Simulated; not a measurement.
# Cu2TmGe2, PBE: a self-consistent calculation at fixed positions

Program: an electronic-structure code (development build), plane waves with its own PAW datasets. The cell matches entry 1533159 of the Crystallography Open Database, at 0.972 times its volume per atom.

## Input

Lengths are in Å, energies in eV and positions fractional. Keys for the starting density, mixing and convergence are left out.

```yaml
crystal:
  lattice:
    - [0.0, 3.95419, 0.0]
    - [3.95419, 0.0, 0.0]
    - [1.977095, 1.977095, -5.115901]
  atoms:
    - { symbol: Cu, position: [0.3823, 0.3823, 0.2354] }
    - { symbol: Cu, position: [0.6177, 0.6177, 0.7646] }
    - { symbol: Tm, position: [0.0, 0.0, 0.0] }
    - { symbol: Ge, position: [0.75, 0.25, 0.5] }
    - { symbol: Ge, position: [0.25, 0.75, 0.5] }
kpoints:
  mp_grid: { grid: [5, 5, 4], shift: [0.0, 0.0, 0.5] }
magnetization:
  spin_polarized: false
scf:
  occupations: { method: fermi_dirac }
  lower_state_search: "off"
hamiltonian:
  pseudopotentials: { kind: paw }
  xc: pbe
basis:
  ecutwfc: 420
```

## Result

- Free energy: -34752.9507 eV per cell, -6950.5901 eV per atom (its zero depends on the PAW datasets)
- Energy extrapolated to zero smearing: -34752.7565 eV per cell
- Valence electrons: 89
- k-points at the start of the run: 30
- Spin: not polarised

Electrons near each atom are the smooth valence density's integral over a sphere (radii in Å: Cu 1.40, Tm 1.40, Ge 1.40). The spheres may overlap, only waves up to 11 Å⁻¹ are summed, and the values aren't ionic charges.

| Atom | Electrons |
|---|---|
| Cu 1 | 18.91 |
| Cu 2 | 18.91 |
| Tm 3 | 20.84 |
| Ge 4 | 13.19 |
| Ge 5 | 13.19 |

Long-wave Fourier components of the smooth valence density, as its integral over the cell times exp(-iG·r), in electrons:

| h k l | d, Å | Re | Im |
|---|---|---|---|
| 0 0 1 | 5.116 | -1.22 | 0.00 |
| 0 1 0 | 3.688 | -5.87 | 0.00 |
| 0 1 1 | 3.688 | -5.87 | 0.00 |
| 1 0 0 | 3.688 | -5.87 | 0.00 |
| 1 0 1 | 3.688 | -5.87 | 0.00 |
| 1 1 1 | 2.796 | 24.6 | 0.00 |
| 1 -1 0 | 2.796 | 24.6 | 0.00 |
| 0 1 2 | 2.583 | 30.6 | 0.00 |
| 0 1 -1 | 2.583 | 30.6 | 0.00 |
| 1 0 2 | 2.583 | 30.6 | 0.00 |
| 1 0 -1 | 2.583 | 30.6 | 0.00 |
| 0 0 2 | 2.558 | 5.34 | 0.00 |
| 1 1 0 | 2.454 | 33.2 | 0.00 |
| 1 1 2 | 2.454 | 33.2 | 0.00 |

This state isn't known to be the ground state.
